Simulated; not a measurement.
# Se4Y8, r2SCAN: a self-consistent calculation at fixed positions

Program: an electronic-structure code (development build), plane waves with its own PAW datasets. The cell is a known structure type with other elements put in, then strained and with its atoms displaced. It was generated, and needn't be a real material.

## Input

Lengths are in Å, energies in eV and positions fractional. Keys for the starting density, mixing and convergence are left out.

```yaml
crystal:
  lattice:
    - [7.244466, -0.009774, 0.001803]
    - [-0.006004, 4.442796, 0.001883]
    - [0.002157, 0.003668, 8.693686]
  atoms:
    - { symbol: Se, position: [0.23667, 0.249559, 0.884852] }
    - { symbol: Se, position: [0.258283, 0.766525, 0.382644] }
    - { symbol: Se, position: [0.738567, 0.237221, 0.613353] }
    - { symbol: Se, position: [0.771105, 0.71683, 0.128348] }
    - { symbol: "Y", position: [0.146227, 0.267314, 0.559292] }
    - { symbol: "Y", position: [0.340942, 0.723683, 0.073957] }
    - { symbol: "Y", position: [0.659499, 0.260245, 0.926842] }
    - { symbol: "Y", position: [0.844479, 0.752457, 0.419511] }
    - { symbol: "Y", position: [0.006106, 0.256735, 0.172217] }
    - { symbol: "Y", position: [0.474715, 0.777333, 0.682906] }
    - { symbol: "Y", position: [0.528137, 0.276865, 0.309156] }
    - { symbol: "Y", position: [0.996906, 0.764233, 0.824802] }
kpoints:
  mp_grid: { grid: [3, 4, 2], shift: [0.5, 0.5, 0.0] }
magnetization:
  spin_polarized: false
scf:
  occupations: { method: fermi_dirac, width: 0.1191 }
  lower_state_search: "off"
hamiltonian:
  pseudopotentials: { kind: paw }
  xc: r2scan
basis:
  ecutwfc: 500
```

## Result

- Free energy: -52800.9749 eV per cell, -4400.0812 eV per atom (its zero depends on the PAW datasets)
- Energy extrapolated to zero smearing: -52800.7652 eV per cell
- Valence electrons: 152
- k-points at the start of the run: 12
- Spin: not polarised

Electrons near each atom are the smooth valence density's integral over a sphere (radii in Å: Se 1.40, Y 1.40). The spheres may overlap, only waves up to 11 Å⁻¹ are summed, and the values aren't ionic charges.

| Atom | Electrons |
|---|---|
| Se 1 | 15.24 |
| Se 2 | 15.24 |
| Se 3 | 15.22 |
| Se 4 | 15.33 |
| Y 5 | 9.05 |
| Y 6 | 9.09 |
| Y 7 | 9.06 |
| Y 8 | 9.13 |
| Y 9 | 9.04 |
| Y 10 | 8.94 |
| Y 11 | 8.98 |
| Y 12 | 8.96 |

Long-wave Fourier components of the smooth valence density, as its integral over the cell times exp(-iG·r), in electrons:

| h k l | d, Å | Re | Im |
|---|---|---|---|
| 0 0 1 | 8.694 | 0.49 | -2.55 |
| 1 0 0 | 7.244 | 2.47 | 0.23 |
| 1 0 1 | 5.567 | 2.98 | -1.93 |
| 1 0 -1 | 5.564 | -1.92 | -0.07 |
| 0 1 0 | 4.443 | -2.33 | -0.39 |
| 0 0 2 | 4.347 | 3.99 | 0.57 |
| 0 1 1 | 3.958 | 16.8 | 3.84 |
| 0 1 -1 | 3.955 | -25.4 | -5.56 |
| 1 -1 0 | 3.792 | -2.17 | -2.51 |
| 1 1 0 | 3.783 | 2.71 | -1.52 |
| 1 0 2 | 3.728 | 31.6 | -2.03 |
| 1 0 -2 | 3.727 | -27.6 | -2.84 |
| 2 0 0 | 3.622 | -32.2 | 0.01 |
| 1 -1 -1 | 3.476 | 22.3 | -0.01 |

This state isn't known to be the ground state.
